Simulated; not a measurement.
# P2Ba3O8, r2SCAN: a self-consistent calculation at fixed positions

Program: an electronic-structure code (development build), plane waves with its own PAW datasets. The cell is disordered. It was generated, and needn't be a real material.

## Input

Lengths are in Å, energies in eV and positions fractional. Keys for the starting density, mixing and convergence are left out.

```yaml
crystal:
  lattice:
    - [5.610068, 0.435072, -0.722665]
    - [-0.010293, 6.140736, -0.730564]
    - [0.826274, -1.038593, 6.307834]
  atoms:
    - { symbol: P, position: [0.565161, 0.870709, 0.312436] }
    - { symbol: P, position: [0.712739, 0.342409, 0.798133] }
    - { symbol: Ba, position: [0.937513, 0.160741, 0.363112] }
    - { symbol: Ba, position: [0.705407, 0.849529, 0.760755] }
    - { symbol: Ba, position: [0.391749, 0.437397, 0.228851] }
    - { symbol: O, position: [0.290022, 0.28997, 0.800589] }
    - { symbol: O, position: [0.396732, 0.143593, 0.527546] }
    - { symbol: O, position: [0.991129, 0.428531, 0.994243] }
    - { symbol: O, position: [0.7273, 0.615366, 0.060972] }
    - { symbol: O, position: [0.096719, 0.071209, 0.733215] }
    - { symbol: O, position: [0.413583, 0.509161, 0.718527] }
    - { symbol: O, position: [0.00283, 0.726471, 0.109723] }
    - { symbol: O, position: [0.210997, 0.845057, 0.50221] }
kpoints:
  mp_grid: { grid: [3, 3, 3], shift: [0.5, 0.0, 0.5] }
magnetization:
  spin_polarized: false
scf:
  occupations: { method: methfessel_paxton, width: 0.0598 }
  lower_state_search: "off"
hamiltonian:
  pseudopotentials: { kind: paw }
  xc: r2scan
basis:
  ecutwfc: 500
```

## Result

- Free energy: -23941.0312 eV per cell, -1841.6178 eV per atom (its zero depends on the PAW datasets)
- Energy extrapolated to zero smearing: -23941.0310 eV per cell
- Valence electrons: 88
- k-points at the start of the run: 14
- Spin: not polarised

Electrons near each atom are the smooth valence density's integral over a sphere (radii in Å: P 1.39, Ba 1.40, O 0.95). The spheres may overlap, only waves up to 11 Å⁻¹ are summed, and the values aren't ionic charges.

| Atom | Electrons |
|---|---|
| P 1 | 4.53 |
| P 2 | 4.57 |
| Ba 3 | 7.44 |
| Ba 4 | 7.39 |
| Ba 5 | 7.42 |
| O 6 | 5.35 |
| O 7 | 5.51 |
| O 8 | 5.48 |
| O 9 | 5.58 |
| O 10 | 5.42 |
| O 11 | 5.48 |
| O 12 | 5.42 |
| O 13 | 5.40 |

Long-wave Fourier components of the smooth valence density, as the integral over the cell of the density times exp(-iG·r), in electrons:

| h k l | d, Å | Re | Im |
|---|---|---|---|
| 0 0 1 | 6.195 | 0.20 | 6.56 |
| 0 1 0 | 5.920 | -3.23 | -3.61 |
| 1 0 0 | 5.650 | 0.38 | -4.49 |
| 0 1 -1 | 5.029 | -25.4 | 1.41 |
| 1 1 0 | 4.285 | -3.23 | -0.18 |
| 1 0 1 | 4.206 | 12.1 | 7.08 |
| 1 0 -1 | 4.144 | 4.11 | 15.2 |
| 1 -1 0 | 3.914 | 15.0 | -1.77 |
| 1 1 -1 | 3.883 | -12.4 | 3.69 |
| 0 1 1 | 3.789 | -11.1 | 7.37 |
| 1 -1 1 | 3.642 | 1.40 | 8.38 |
| 1 1 1 | 3.249 | -8.18 | -0.24 |
| 0 1 -2 | 3.121 | -9.18 | -0.02 |
| 0 0 2 | 3.098 | -5.13 | -3.25 |

This state isn't known to be the ground state.
